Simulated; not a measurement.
# Ru4Zr2, HSE06: a self-consistent calculation at fixed positions

Program: an electronic-structure code (development build), plane waves with its own PAW datasets. The cell is a known structure type with other elements put in, at an estimated volume. It was generated, and needn't be a real material.

## Input

Lengths are in Å, energies in eV and positions fractional. Keys for the starting density, mixing and convergence are left out.

```yaml
crystal:
  lattice:
    - [0.0, 3.507732, 3.507732]
    - [3.507732, 0.0, 3.507732]
    - [3.507732, 3.507732, 0.0]
  atoms:
    - { symbol: Ru, position: [0.625, 0.625, 0.625] }
    - { symbol: Ru, position: [0.125, 0.625, 0.625] }
    - { symbol: Ru, position: [0.625, 0.625, 0.125] }
    - { symbol: Ru, position: [0.625, 0.125, 0.625] }
    - { symbol: Zr, position: [0.0, 0.0, 0.0] }
    - { symbol: Zr, position: [0.25, 0.25, 0.25] }
kpoints:
  mp_grid: { grid: [3, 3, 3], shift: [0, 0, 0] }
magnetization:
  spin_polarized: false
scf:
  occupations: { method: gaussian, width: 0.1637 }
hamiltonian:
  pseudopotentials: { kind: paw }
  xc: hse06
basis:
  ecutwfc: 420
```

## Result

The hybrid ran on the mesh above. Its free energy and density were then corrected to a 5×5×5 mesh, by adding the change that a PBE run showed between the two meshes.

- Free energy: -31894.6003 eV per cell, -5315.7667 eV per atom (its zero depends on the PAW datasets)
- Valence electrons: 88
- k-points at the start of the run: 4
- Spin: not polarised

Electrons near each atom are the smooth valence density's integral over a sphere (radii in Å: Ru 1.40, Zr 1.40). The spheres may overlap, only waves up to 11 Å⁻¹ are summed, and the values aren't ionic charges.

| Atom | Electrons |
|---|---|
| Ru 1 | 15.89 |
| Ru 2 | 15.89 |
| Ru 3 | 15.89 |
| Ru 4 | 15.89 |
| Zr 5 | 10.26 |
| Zr 6 | 10.26 |

Long-wave Fourier components of the smooth valence density, as the integral over the cell of the density times exp(-iG·r), in electrons:

| h k l | d, Å | Re | Im |
|---|---|---|---|
| 0 0 1 | 4.050 | -9.08 | 9.08 |
| 0 1 0 | 4.050 | -9.08 | 9.08 |
| 1 0 0 | 4.050 | -9.08 | 9.08 |
| 1 1 1 | 4.050 | -9.08 | -9.08 |
| 0 1 -1 | 2.480 | 9.01 | 0.00 |
| 1 0 -1 | 2.480 | 9.01 | 0.00 |
| 1 1 2 | 2.480 | 9.01 | 0.00 |
| 1 2 1 | 2.480 | 9.01 | 0.00 |
| 1 -1 0 | 2.480 | 9.01 | 0.00 |
| 2 1 1 | 2.480 | 9.01 | 0.00 |
| 0 1 2 | 2.115 | 12.4 | 12.4 |
| 0 2 1 | 2.115 | 12.4 | 12.4 |
| 1 0 2 | 2.115 | 12.4 | 12.4 |
| 1 1 -1 | 2.115 | 12.4 | -12.4 |

This state isn't known to be the ground state.
